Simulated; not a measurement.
# S4Li2Nb2, r2SCAN: a self-consistent calculation at fixed positions

Program: an electronic-structure code (development build), plane waves with its own PAW datasets. The cell is strained, with displaced atoms. It was generated, and needn't be a real material.

## Input

Lengths are in Å, energies in eV and positions fractional. Keys for the starting density, mixing and convergence are left out.

```yaml
crystal:
  lattice:
    - [1.600437, 2.758207, -0.031501]
    - [-1.652631, 2.788341, -0.035726]
    - [0.016364, -0.150315, 13.089419]
  atoms:
    - { symbol: S, position: [0.320212, 0.321062, 0.13212] }
    - { symbol: S, position: [0.677176, 0.697931, 0.615825] }
    - { symbol: S, position: [0.357238, 0.263726, 0.3622] }
    - { symbol: S, position: [0.692813, 0.698004, 0.886829] }
    - { symbol: Li, position: [0.007125, 0.010481, 0.999896] }
    - { symbol: Li, position: [0.961438, 0.021774, 0.496546] }
    - { symbol: Nb, position: [0.032542, 0.034843, 0.249325] }
    - { symbol: Nb, position: [0.011316, 0.98821, 0.76209] }
kpoints:
  mp_grid: { grid: [6, 6, 2], shift: [0.5, 0.5, 0.0] }
magnetization:
  spin_polarized: false
scf:
  occupations: { method: methfessel_paxton, width: 0.0354 }
  lower_state_search: "off"
hamiltonian:
  pseudopotentials: { kind: paw }
  xc: r2scan
basis:
  ecutwfc: 500
```

## Result

- Free energy: -13170.0995 eV per cell, -1646.2624 eV per atom (its zero depends on the PAW datasets)
- Energy extrapolated to zero smearing: -13170.0995 eV per cell
- Valence electrons: 56
- k-points at the start of the run: 36
- Spin: not polarised

Electrons near each atom are the smooth valence density's integral over a sphere (radii in Å: S 1.32, Li 1.40, Nb 1.40). The spheres may overlap, only waves up to 11 Å⁻¹ are summed, and the values aren't ionic charges.

| Atom | Electrons |
|---|---|
| S 1 | 5.74 |
| S 2 | 5.44 |
| S 3 | 5.88 |
| S 4 | 5.66 |
| Li 5 | 3.14 |
| Li 6 | 3.01 |
| Nb 7 | 11.99 |
| Nb 8 | 11.36 |

Long-wave Fourier components of the smooth valence density, as the integral over the cell of the density times exp(-iG·r), in electrons:

| h k l | d, Å | Re | Im |
|---|---|---|---|
| 0 0 1 | 13.087 | 1.21 | -1.17 |
| 0 0 2 | 6.543 | -16.9 | 1.60 |
| 0 0 3 | 4.362 | -1.78 | 2.38 |
| 0 0 4 | 3.272 | 6.57 | -2.19 |
| 0 1 0 | 2.829 | 13.3 | -1.37 |
| 1 0 0 | 2.783 | 11.5 | -1.07 |
| 0 1 -1 | 2.773 | 7.89 | 0.39 |
| 1 1 0 | 2.772 | 8.67 | -2.18 |
| 0 1 1 | 2.757 | -7.86 | 0.21 |
| 1 0 -1 | 2.728 | 7.19 | -1.25 |
| 1 1 -1 | 2.725 | -1.35 | -0.69 |
| 1 0 1 | 2.717 | -5.23 | -0.10 |
| 1 1 1 | 2.699 | 2.17 | 0.41 |
| 0 0 5 | 2.617 | 1.92 | 1.17 |

This state isn't known to be the ground state.
